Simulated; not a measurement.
# BiZr, BLYP with spin-orbit coupling: a self-consistent calculation at fixed positions

Program: an electronic-structure code (development build), plane waves with its own PAW datasets. The cell is a known structure type with other elements put in, at an estimated volume. It was generated, and needn't be a real material.

## Input

Lengths are in Å, energies in eV and positions fractional. Keys for the starting density, mixing and convergence are left out.

```yaml
crystal:
  lattice:
    - [3.617363, 0.0, 0.0]
    - [0.0, 3.617363, 0.0]
    - [0.0, 0.0, 3.617363]
  atoms:
    - { symbol: Bi, position: [0.0, 0.0, 0.0] }
    - { symbol: Zr, position: [0.5, 0.5, 0.5] }
kpoints:
  mp_grid: { grid: [5, 5, 5], shift: [0.0, 0.0, 0.0] }
magnetization:
  noncollinear: true
  spin_orbit: true
scf:
  occupations: { method: fermi_dirac }
hamiltonian:
  pseudopotentials: { kind: paw_fr }
  xc: blyp
basis:
  ecutwfc: 420
```

## Result

- Free energy: -16665.2358 eV per cell, -8332.6179 eV per atom (its zero depends on the PAW datasets)
- Energy extrapolated to zero smearing: -16665.1988 eV per cell
- Valence electrons: 27
- k-points at the start of the run: 10
- Spin: spinor wavefunctions, with every site's spin moment under 0.01 μB

Electrons near each atom are the smooth valence density's integral over a sphere (radii in Å: Bi 1.40, Zr 1.40). The spheres may overlap, only waves up to 11 Å⁻¹ are summed, and the values aren't ionic charges.

| Atom | Electrons |
|---|---|
| Bi 1 | 13.15 |
| Zr 2 | 10.03 |

Long-wave Fourier components of the smooth valence density, as its integral over the cell times exp(-iG·r), in electrons:

| h k l | d, Å | Re | Im |
|---|---|---|---|
| 0 0 1 | 3.617 | 2.34 | 0.00 |
| 0 1 0 | 3.617 | 2.34 | 0.00 |
| 1 0 0 | 3.617 | 2.34 | 0.00 |
| 0 1 1 | 2.558 | 11.3 | 0.00 |
| 0 1 -1 | 2.558 | 11.3 | 0.00 |
| 1 0 1 | 2.558 | 11.3 | 0.00 |
| 1 0 -1 | 2.558 | 11.3 | 0.00 |
| 1 1 0 | 2.558 | 11.3 | 0.00 |
| 1 -1 0 | 2.558 | 11.3 | 0.00 |
| 1 1 1 | 2.088 | 1.26 | 0.00 |
| 1 1 -1 | 2.088 | 1.26 | 0.00 |
| 1 -1 1 | 2.088 | 1.26 | 0.00 |
| 1 -1 -1 | 2.088 | 1.26 | 0.00 |
| 0 0 2 | 1.809 | 6.08 | 0.00 |

This state isn't known to be the ground state.
